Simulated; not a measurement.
# SiSb3Cd2Au2, PBE: a self-consistent calculation at fixed positions

Program: an electronic-structure code (development build), plane waves with its own PAW datasets. The cell is a stack of two films. It was generated, and needn't be a real material.

## Input

Lengths are in Å, energies in eV and positions fractional. Keys for the starting density, mixing and convergence are left out.

```yaml
crystal:
  lattice:
    - [6.163845, -0.008317, 0.014317]
    - [-0.005881, 4.401213, 0.042018]
    - [0.016688, 0.069267, 7.388089]
  atoms:
    - { symbol: Si, position: [0.186725, 0.763105, 0.159073] }
    - { symbol: Sb, position: [0.50429, 0.205721, 0.145985] }
    - { symbol: Cd, position: [0.904902, 0.199673, 0.451057] }
    - { symbol: Cd, position: [0.410354, 0.694037, 0.762549] }
    - { symbol: Sb, position: [0.429209, 0.196095, 0.488622] }
    - { symbol: Sb, position: [0.913402, 0.704045, 0.782711] }
    - { symbol: Au, position: [0.689857, 0.706781, 0.452337] }
    - { symbol: Au, position: [0.20002, 0.235486, 0.742087] }
kpoints:
  mp_grid: { grid: [3, 4, 3], shift: [0.0, 0.0, 0.0] }
magnetization:
  spin_polarized: false
scf:
  occupations: { method: fermi_dirac }
  lower_state_search: "off"
hamiltonian:
  pseudopotentials: { kind: paw }
  xc: pbe
basis:
  ecutwfc: 420
```

## Result

- Free energy: -62892.0058 eV per cell, -7861.5007 eV per atom (its zero depends on the PAW datasets)
- Energy extrapolated to zero smearing: -62891.9452 eV per cell
- Valence electrons: 127
- k-points at the start of the run: 19
- Spin: not polarised

Electrons near each atom are the smooth valence density's integral over a sphere (radii in Å: Si 1.40, Sb 1.40, Cd 1.40, Au 1.40). The spheres may overlap, only waves up to 11 Å⁻¹ are summed, and the values aren't ionic charges.

| Atom | Electrons |
|---|---|
| Si 1 | 2.78 |
| Sb 2 | 13.08 |
| Cd 3 | 18.89 |
| Cd 4 | 18.96 |
| Sb 5 | 13.50 |
| Sb 6 | 13.05 |
| Au 7 | 18.05 |
| Au 8 | 18.23 |

Long-wave Fourier components of the smooth valence density, as its integral over the cell times exp(-iG·r), in electrons:

| h k l | d, Å | Re | Im |
|---|---|---|---|
| 0 0 1 | 7.387 | -34.4 | 23.9 |
| 1 0 0 | 6.164 | -13.6 | -1.03 |
| 1 0 1 | 4.743 | 19.7 | -10.0 |
| 1 0 -1 | 4.722 | -25.9 | -24.6 |
| 0 1 0 | 4.401 | 0.60 | -9.22 |
| 0 1 1 | 3.812 | -21.9 | -0.28 |
| 0 1 -1 | 3.749 | 14.3 | 19.4 |
| 0 0 2 | 3.693 | -7.44 | 11.5 |
| 1 -1 0 | 3.586 | 18.4 | 3.12 |
| 1 1 0 | 3.577 | -15.0 | -7.34 |
| 1 1 1 | 3.242 | 15.2 | 9.14 |
| 1 -1 -1 | 3.242 | -0.39 | -23.6 |
| 1 -1 1 | 3.210 | -23.0 | 0.63 |
| 1 1 -1 | 3.197 | -5.73 | 21.2 |

This state isn't known to be the ground state.
